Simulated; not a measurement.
# SnTiPt, PBE0 with spin-orbit coupling: a self-consistent calculation at fixed positions

Program: an electronic-structure code (development build), plane waves with its own PAW datasets. The cell matches entry 1522660 of the Crystallography Open Database, at 1.037 times its volume per atom.

## Input

Lengths are in Å, energies in eV and positions fractional. Keys for the starting density, mixing and convergence are left out.

```yaml
crystal:
  lattice:
    - [0.0, 3.117566, 3.117566]
    - [3.117566, 0.0, 3.117566]
    - [3.117566, 3.117566, 0.0]
  atoms:
    - { symbol: Sn, position: [0.5, 0.5, 0.5] }
    - { symbol: Ti, position: [0.0, 0.0, 0.0], spin: 1, spin_axis: [0.70711, 0.70711, 0.0] }
    - { symbol: Pt, position: [0.25, 0.25, 0.25] }
kpoints:
  mp_grid: { grid: [3, 3, 3], shift: [0, 0, 0] }
magnetization:
  noncollinear: true
  spin_orbit: true
scf:
  occupations: { method: fermi_dirac }
hamiltonian:
  pseudopotentials: { kind: paw_fr }
  xc: pbe0
basis:
  ecutwfc: 420
```

## Result

The hybrid ran on the mesh above. Its free energy and density were then corrected to a 5×5×5 mesh, by adding the change that a PBE run showed between the two meshes.

- Free energy: -21061.6769 eV per cell, -7020.5590 eV per atom (its zero depends on the PAW datasets)
- Valence electrons: 44
- k-points at the start of the run: 12
- Spin: spinor wavefunctions, with every site's spin moment under 0.01 μB

Electrons near each atom are the smooth valence density's integral over a sphere (radii in Å: Sn 1.40, Ti 1.40, Pt 1.40). The spheres may overlap, only waves up to 11 Å⁻¹ are summed, and the values aren't ionic charges.

| Atom | Electrons |
|---|---|
| Sn 1 | 12.44 |
| Ti 2 | 10.71 |
| Pt 3 | 17.27 |

Long-wave Fourier components of the smooth valence density, as the integral over the cell of the density times exp(-iG·r), in electrons:

| h k l | d, Å | Re | Im |
|---|---|---|---|
| 0 0 1 | 3.600 | -1.21 | -12.6 |
| 0 1 0 | 3.600 | -1.21 | -12.6 |
| 1 0 0 | 3.600 | -1.21 | -12.6 |
| 1 1 1 | 3.600 | -1.21 | 12.6 |
| 0 1 1 | 3.118 | 4.56 | 0.00 |
| 1 0 1 | 3.118 | 4.56 | 0.00 |
| 1 1 0 | 3.118 | 4.56 | 0.00 |
| 0 1 -1 | 2.204 | 18.6 | 0.00 |
| 1 0 -1 | 2.204 | 18.6 | 0.00 |
| 1 1 2 | 2.204 | 18.6 | 0.00 |
| 1 2 1 | 2.204 | 18.6 | 0.00 |
| 1 -1 0 | 2.204 | 18.6 | 0.00 |
| 2 1 1 | 2.204 | 18.6 | 0.00 |
| 0 1 2 | 1.880 | -0.40 | 5.49 |

This state isn't known to be the ground state.
